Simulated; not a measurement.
# Pd3Ti2PbC3, PBE: a self-consistent calculation at fixed positions

Program: an electronic-structure code (development build), plane waves with its own PAW datasets. The cell is a crystal's, with a point defect. It was generated, and needn't be a real material.

## Input

Lengths are in Å, energies in eV and positions fractional. Keys for the starting density, mixing and convergence are left out.

```yaml
crystal:
  lattice:
    - [6.09423, -0.055764, -0.124627]
    - [-3.095408, 5.676322, 0.135127]
    - [-0.069831, 0.047111, 3.423615]
  atoms:
    - { symbol: Pd, position: [0.233414, 0.995971, 0.468963] }
    - { symbol: Pd, position: [0.750755, 0.745421, 0.511409] }
    - { symbol: Pd, position: [0.016619, 0.279646, 0.453457] }
    - { symbol: Ti, position: [0.57066, 0.996711, 0.005645] }
    - { symbol: Pb, position: [0.428238, 0.416903, 0.929702] }
    - { symbol: Ti, position: [0.015457, 0.611689, 0.987392] }
    - { symbol: C, position: [0.341156, 0.687909, 0.513601] }
    - { symbol: C, position: [0.635251, 0.340043, 0.542621] }
    - { symbol: C, position: [0.957697, 0.992078, 0.997704] }
kpoints:
  mp_grid: { grid: [4, 3, 5], shift: [0.0, 0.5, 0.5] }
magnetization:
  spin_polarized: false
scf:
  occupations: { method: fermi_dirac }
  lower_state_search: "off"
hamiltonian:
  pseudopotentials: { kind: paw }
  xc: pbe
basis:
  ecutwfc: 420
```

## Result

- Free energy: -38570.7892 eV per cell, -4285.6432 eV per atom (its zero depends on the PAW datasets)
- Energy extrapolated to zero smearing: -38570.7017 eV per cell
- Valence electrons: 104
- k-points at the start of the run: 31
- Spin: not polarised

Electrons near each atom are the smooth valence density's integral over a sphere (radii in Å: Pd 1.40, Ti 1.40, Pb 1.40, C 1.06). The spheres may overlap, only waves up to 11 Å⁻¹ are summed, and the values aren't ionic charges.

| Atom | Electrons |
|---|---|
| Pd 1 | 17.59 |
| Pd 2 | 17.70 |
| Pd 3 | 17.44 |
| Ti 4 | 10.81 |
| Pb 5 | 12.44 |
| Ti 6 | 10.83 |
| C 7 | 3.53 |
| C 8 | 3.60 |
| C 9 | 3.52 |

Long-wave Fourier components of the smooth valence density, as its integral over the cell times exp(-iG·r), in electrons:

| h k l | d, Å | Re | Im |
|---|---|---|---|
| 0 1 0 | 5.646 | 5.16 | 2.18 |
| 1 -1 0 | 5.398 | 9.85 | -2.24 |
| 1 0 0 | 5.323 | 7.20 | -2.54 |
| 0 0 1 | 3.421 | -16.4 | -0.33 |
| 1 -2 0 | 3.226 | -16.1 | -10.6 |
| 1 1 0 | 3.178 | -14.6 | -8.23 |
| 2 -1 0 | 3.045 | -13.2 | 11.4 |
| 0 1 1 | 2.960 | -11.1 | -5.00 |
| 1 -1 -1 | 2.955 | -15.1 | -3.44 |
| 1 0 -1 | 2.908 | -10.3 | 7.10 |
| 0 1 -1 | 2.892 | -5.95 | 5.68 |
| 1 0 1 | 2.848 | -14.4 | -4.65 |
| 1 -1 1 | 2.828 | -10.5 | 3.51 |
| 0 2 0 | 2.823 | 0.85 | 4.23 |

This state isn't known to be the ground state.
